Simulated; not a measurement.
# SrNaN2O6, a composed functional: a self-consistent calculation at fixed positions

Program: an electronic-structure code (development build), plane waves with its own PAW datasets. The cell is a crystal's, with a point defect. It was generated, and needn't be a real material.

## Input

Lengths are in Å, energies in eV and positions fractional. Keys for the starting density, mixing and convergence are left out.

```yaml
crystal:
  lattice:
    - [5.005757, 0.072178, -0.106399]
    - [-2.440371, 4.44741, 0.077531]
    - [-2.60066, 1.489732, 5.881439]
  atoms:
    - { symbol: Sr, position: [0.98191, 0.980661, 0.994693] }
    - { symbol: Na, position: [0.480917, 0.487145, 0.498959] }
    - { symbol: "N", position: [0.199704, 0.720432, 0.741287] }
    - { symbol: "N", position: [0.743392, 0.251219, 0.244937] }
    - { symbol: O, position: [0.488835, 0.751675, 0.766129] }
    - { symbol: O, position: [0.263306, 0.993766, 0.752715] }
    - { symbol: O, position: [0.997291, 0.473796, 0.749126] }
    - { symbol: O, position: [0.502814, 0.208988, 0.243945] }
    - { symbol: O, position: [0.732228, 0.958657, 0.2625] }
    - { symbol: O, position: [0.996673, 0.465733, 0.271124] }
kpoints:
  mp_grid: { grid: [4, 4, 3], shift: [0.0, 0.5, 0.0] }
magnetization:
  spin_polarized: false
scf:
  occupations: { method: gaussian, width: 0.1962 }
  lower_state_search: "off"
hamiltonian:
  pseudopotentials: { kind: paw }
  xc:
    exchange: { pbe: { weight: 1.0, kappa: 0.717, mu: 0.2693 } }
    correlation: pbe
basis:
  ecutwfc: 420
```

## Result

- Free energy: -9250.9805 eV per cell, -925.0980 eV per atom (its zero depends on the PAW datasets)
- Energy extrapolated to zero smearing: -9250.9276 eV per cell
- Valence electrons: 65
- k-points at the start of the run: 24
- Spin: not polarised

Electrons near each atom are the smooth valence density's integral over a sphere (radii in Å: Sr 1.40, Na 1.40, N 1.02, O 0.95). The spheres may overlap, only waves up to 11 Å⁻¹ are summed, and the values aren't ionic charges.

| Atom | Electrons |
|---|---|
| Sr 1 | 8.15 |
| Na 2 | 8.34 |
| N 3 | 6.70 |
| N 4 | 7.03 |
| O 5 | 5.93 |
| O 6 | 5.94 |
| O 7 | 6.18 |
| O 8 | 6.36 |
| O 9 | 5.77 |
| O 10 | 6.08 |

Long-wave Fourier components of the smooth valence density, as its integral over the cell times exp(-iG·r), in electrons:

| h k l | d, Å | Re | Im |
|---|---|---|---|
| 0 0 1 | 5.816 | -0.80 | 0.29 |
| 0 1 0 | 4.329 | -0.15 | -0.01 |
| 1 0 0 | 4.255 | -1.13 | -0.06 |
| 1 -1 -1 | 4.230 | -1.17 | -0.29 |
| 0 1 1 | 4.006 | -2.28 | -0.17 |
| 1 0 -1 | 3.995 | -5.63 | -0.25 |
| 1 -1 0 | 3.805 | -5.10 | 1.61 |
| 1 -1 -2 | 3.134 | 30.1 | -0.80 |
| 0 1 -1 | 3.108 | 26.1 | 2.57 |
| 1 0 1 | 3.058 | 25.2 | 2.54 |
| 0 0 2 | 2.908 | -20.5 | 2.31 |
| 1 0 -2 | 2.782 | -1.46 | -0.89 |
| 0 1 2 | 2.769 | -3.94 | 0.23 |
| 1 -1 1 | 2.660 | -1.39 | -0.76 |

This state isn't known to be the ground state.
